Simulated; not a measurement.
# Ta6P5, r2SCAN: a self-consistent calculation at fixed positions

Program: an electronic-structure code (development build), plane waves with its own PAW datasets. The cell is a known structure type with other elements put in, then strained and with its atoms displaced. It was generated, and needn't be a real material.

## Input

Lengths are in Å, energies in eV and positions fractional. Keys for the starting density, mixing and convergence are left out.

```yaml
crystal:
  lattice:
    - [6.238988, -0.01513, 0.058563]
    - [3.132598, -5.40713, 0.012384]
    - [2.024327, -0.023437, -5.669813]
  atoms:
    - { symbol: Ta, position: [0.930822, 0.672276, 0.19765] }
    - { symbol: Ta, position: [0.416561, 0.667042, 0.755712] }
    - { symbol: Ta, position: [0.112623, 0.322047, 0.760127] }
    - { symbol: Ta, position: [0.596624, 0.304835, 0.251945] }
    - { symbol: P, position: [0.180124, 0.671578, 0.492844] }
    - { symbol: P, position: [0.787818, 0.334705, 0.525683] }
    - { symbol: P, position: [0.353888, 0.325877, 0.995711] }
    - { symbol: P, position: [0.608584, 0.699173, 0.028512] }
    - { symbol: Ta, position: [0.25292, 0.977599, 0.307499] }
    - { symbol: Ta, position: [0.756572, 0.025144, 0.781838] }
    - { symbol: P, position: [0.472041, 0.01853, 0.529864] }
kpoints:
  mp_grid: { grid: [4, 4, 3], shift: [0.5, 0.0, 0.5] }
magnetization:
  spin_polarized: false
scf:
  occupations: { method: fermi_dirac }
  lower_state_search: "off"
hamiltonian:
  pseudopotentials: { kind: paw }
  xc: r2scan
basis:
  ecutwfc: 500
```

## Result

- Free energy: -63463.5346 eV per cell, -5769.4122 eV per atom (its zero depends on the PAW datasets)
- Energy extrapolated to zero smearing: -63463.4146 eV per cell
- Valence electrons: 103
- k-points at the start of the run: 24
- Spin: not polarised

Electrons near each atom are the smooth valence density's integral over a sphere (radii in Å: Ta 1.40, P 1.39). The spheres may overlap, only waves up to 11 Å⁻¹ are summed, and the values aren't ionic charges.

| Atom | Electrons |
|---|---|
| Ta 1 | 11.04 |
| Ta 2 | 11.41 |
| Ta 3 | 11.26 |
| Ta 4 | 11.28 |
| P 5 | 5.24 |
| P 6 | 5.24 |
| P 7 | 5.38 |
| P 8 | 5.19 |
| Ta 9 | 11.56 |
| Ta 10 | 11.32 |
| P 11 | 5.39 |

Long-wave Fourier components of the smooth valence density, as its integral over the cell times exp(-iG·r), in electrons:

| h k l | d, Å | Re | Im |
|---|---|---|---|
| 0 0 1 | 5.689 | -0.96 | 1.60 |
| 0 1 0 | 5.399 | -0.25 | -1.23 |
| 1 1 0 | 5.180 | 1.36 | 2.80 |
| 1 0 0 | 5.169 | -6.10 | -2.64 |
| 1 1 1 | 4.543 | -4.95 | 5.90 |
| 1 0 1 | 4.517 | 1.64 | 4.77 |
| 0 1 1 | 3.929 | -2.12 | 1.49 |
| 0 1 -1 | 3.904 | -7.94 | 2.57 |
| 1 0 -1 | 3.378 | -1.20 | 5.37 |
| 1 1 -1 | 3.373 | -5.81 | 5.50 |
| 1 2 0 | 3.076 | 3.63 | -0.10 |
| 1 -1 0 | 3.069 | -4.39 | -0.25 |
| 2 1 1 | 3.058 | -6.50 | 0.54 |
| 2 1 0 | 2.948 | -29.7 | 5.73 |

This state isn't known to be the ground state.
